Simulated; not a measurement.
# In2Ba2, revPBE: a self-consistent calculation at fixed positions

Program: an electronic-structure code (development build), plane waves with its own PAW datasets. The cell is a known structure type with other elements put in, at an estimated volume. It was generated, and needn't be a real material.

## Input

Lengths are in Å, energies in eV and positions fractional. Keys for the starting density, mixing and convergence are left out.

```yaml
crystal:
  lattice:
    - [5.352992, 0.0, 0.0]
    - [2.676496, -6.293041, 0.0]
    - [0.0, 0.0, -4.687648]
  atoms:
    - { symbol: In, position: [0.425, 0.15, 0.75] }
    - { symbol: In, position: [0.575, 0.85, 0.25] }
    - { symbol: Ba, position: [0.132, 0.736, 0.75] }
    - { symbol: Ba, position: [0.868, 0.264, 0.25] }
kpoints:
  mp_grid: { grid: [4, 3, 4], shift: [0.5, 0.5, 0.0] }
magnetization:
  spin_polarized: false
scf:
  occupations: { method: fermi_dirac }
  lower_state_search: "off"
hamiltonian:
  pseudopotentials: { kind: paw }
  xc: revpbe
basis:
  ecutwfc: 420
```

## Result

- Free energy: -23121.9635 eV per cell, -5780.4909 eV per atom (its zero depends on the PAW datasets)
- Energy extrapolated to zero smearing: -23121.8716 eV per cell
- Valence electrons: 46
- k-points at the start of the run: 18
- Spin: not polarised

Electrons near each atom are the smooth valence density's integral over a sphere (radii in Å: In 1.40, Ba 1.40). The spheres may overlap, only waves up to 11 Å⁻¹ are summed, and the values aren't ionic charges.

| Atom | Electrons |
|---|---|
| In 1 | 11.48 |
| In 2 | 11.48 |
| Ba 3 | 7.37 |
| Ba 4 | 7.37 |

Long-wave Fourier components of the smooth valence density, as its integral over the cell times exp(-iG·r), in electrons:

| h k l | d, Å | Re | Im |
|---|---|---|---|
| 0 1 0 | 6.293 | 12.1 | 0.00 |
| 1 0 0 | 4.926 | -9.99 | 0.00 |
| 1 1 0 | 4.926 | -10.0 | 0.00 |
| 0 1 1 | 3.759 | 5.10 | 0.00 |
| 0 1 -1 | 3.759 | -5.10 | 0.00 |
| 1 0 1 | 3.396 | 13.8 | 0.00 |
| 1 0 -1 | 3.396 | -13.8 | 0.00 |
| 1 1 1 | 3.396 | -13.8 | 0.00 |
| 1 1 -1 | 3.396 | 13.8 | 0.00 |
| 1 2 0 | 3.302 | -8.85 | 0.00 |
| 1 -1 0 | 3.302 | -8.86 | 0.00 |
| 0 2 0 | 3.147 | -12.4 | 0.00 |
| 1 2 1 | 2.700 | -16.7 | 0.00 |
| 1 2 -1 | 2.700 | 16.7 | 0.00 |

This state isn't known to be the ground state.
